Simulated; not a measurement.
# SeW2, PBE: a self-consistent calculation at fixed positions

Program: an electronic-structure code (development build), plane waves with its own PAW datasets. The cell is a known structure type with other elements put in, then strained and with its atoms displaced. It was generated, and needn't be a real material.

## Input

Lengths are in Å, energies in eV and positions fractional. Keys for the starting density, mixing and convergence are left out.

```yaml
crystal:
  lattice:
    - [-0.071018, 3.497925, 3.520829]
    - [3.221018, 0.106819, 3.342992]
    - [3.306895, 3.405965, 0.020943]
  atoms:
    - { symbol: Se, position: [0.023339, 0.000342, 0.994291] }
    - { symbol: W, position: [0.277575, 0.210274, 0.254055] }
    - { symbol: W, position: [0.758689, 0.769718, 0.741256] }
kpoints:
  mp_grid: { grid: [5, 5, 5], shift: [0.0, 0.0, 0.0] }
magnetization:
  spin_polarized: false
scf:
  occupations: { method: fermi_dirac }
  lower_state_search: "off"
hamiltonian:
  pseudopotentials: { kind: paw }
  xc: pbe
basis:
  ecutwfc: 420
```

## Result

- Free energy: -26232.0765 eV per cell, -8744.0255 eV per atom (its zero depends on the PAW datasets)
- Energy extrapolated to zero smearing: -26231.9794 eV per cell
- Valence electrons: 44
- k-points at the start of the run: 63
- Spin: not polarised

Electrons near each atom are the smooth valence density's integral over a sphere (radii in Å: Se 1.40, W 1.40). The spheres may overlap, only waves up to 11 Å⁻¹ are summed, and the values aren't ionic charges.

| Atom | Electrons |
|---|---|
| Se 1 | 14.94 |
| W 2 | 11.88 |
| W 3 | 11.87 |

Long-wave Fourier components of the smooth valence density, as its integral over the cell times exp(-iG·r), in electrons:

| h k l | d, Å | Re | Im |
|---|---|---|---|
| 1 0 0 | 4.021 | 11.3 | -1.70 |
| 1 1 1 | 3.910 | 10.6 | -1.33 |
| 0 0 1 | 3.884 | 11.6 | 0.43 |
| 0 1 0 | 3.752 | 15.6 | 0.19 |
| 1 1 0 | 3.414 | -4.82 | -0.91 |
| 1 0 1 | 3.394 | -4.70 | 0.33 |
| 0 1 1 | 3.297 | -4.27 | -0.84 |
| 2 1 1 | 2.481 | 20.3 | -4.11 |
| 1 0 -1 | 2.429 | 19.9 | -3.08 |
| 1 1 2 | 2.373 | 19.6 | -0.92 |
| 1 -1 0 | 2.357 | 18.9 | -3.08 |
| 0 1 -1 | 2.340 | 19.0 | 0.15 |
| 1 2 1 | 2.318 | 18.6 | -0.75 |
| 2 1 0 | 2.112 | 7.26 | -2.30 |

This state isn't known to be the ground state.
